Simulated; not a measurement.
# Na2F4H2, r2SCAN: a self-consistent calculation at fixed positions

Program: an electronic-structure code (development build), plane waves with its own PAW datasets. The cell is strained, with displaced atoms. It was generated, and needn't be a real material.

## Input

Lengths are in Å, energies in eV and positions fractional. Keys for the starting density, mixing and convergence are left out.

```yaml
crystal:
  lattice:
    - [-3.846535, -3.223288, -0.091088]
    - [1.163883, -1.493938, -2.904275]
    - [1.269568, -5.101097, 2.812519]
  atoms:
    - { symbol: Na, position: [0.000928, 0.001905, 0.007481] }
    - { symbol: Na, position: [0.002661, 0.504761, 0.495922] }
    - { symbol: F, position: [0.747528, 0.989381, 0.419633] }
    - { symbol: F, position: [0.756252, 0.495849, 0.91054] }
    - { symbol: F, position: [0.263876, 0.504266, 0.097442] }
    - { symbol: F, position: [0.259322, 0.994215, 0.580658] }
    - { symbol: H, position: [0.488816, 0.002067, 0.516237] }
    - { symbol: H, position: [0.496256, 0.503088, 0.002084] }
kpoints:
  mp_grid: { grid: [4, 5, 3], shift: [0.5, 0.5, 0.0] }
magnetization:
  spin_polarized: false
scf:
  occupations: { method: fermi_dirac }
  lower_state_search: "off"
hamiltonian:
  pseudopotentials: { kind: paw }
  xc: r2scan
basis:
  ecutwfc: 500
```

## Result

- Free energy: -6255.5411 eV per cell, -781.9426 eV per atom (its zero depends on the PAW datasets)
- Energy extrapolated to zero smearing: -6255.5411 eV per cell
- Valence electrons: 48
- k-points at the start of the run: 30
- Spin: not polarised

Electrons near each atom are the smooth valence density's integral over a sphere (radii in Å: Na 1.40, F 0.96, H 0.66). The spheres may overlap, only waves up to 11 Å⁻¹ are summed, and the values aren't ionic charges.

| Atom | Electrons |
|---|---|
| Na 1 | 8.36 |
| Na 2 | 8.42 |
| F 3 | 6.79 |
| F 4 | 6.79 |
| F 5 | 6.83 |
| F 6 | 6.83 |
| H 7 | 0.95 |
| H 8 | 0.90 |

Long-wave Fourier components of the smooth valence density, as its integral over the cell times exp(-iG·r), in electrons:

| h k l | d, Å | Re | Im |
|---|---|---|---|
| 0 0 1 | 5.517 | -0.58 | -0.79 |
| 1 0 0 | 4.647 | 13.2 | -0.12 |
| 1 0 1 | 4.482 | -0.72 | 0.02 |
| 0 1 0 | 3.463 | -0.01 | 0.75 |
| 1 0 -1 | 3.035 | 0.92 | 0.48 |
| 0 1 1 | 2.980 | -6.18 | -0.64 |
| 1 0 2 | 2.900 | -7.22 | 1.02 |
| 0 1 -1 | 2.889 | -6.48 | -0.88 |
| 1 1 1 | 2.804 | 25.8 | -1.00 |
| 1 1 0 | 2.803 | -0.02 | 0.12 |
| 0 0 2 | 2.759 | 23.4 | -0.55 |
| 1 -1 0 | 2.752 | -0.26 | -0.04 |
| 1 -1 1 | 2.681 | 24.4 | -0.93 |
| 2 0 1 | 2.505 | 0.39 | 0.51 |

This state isn't known to be the ground state.
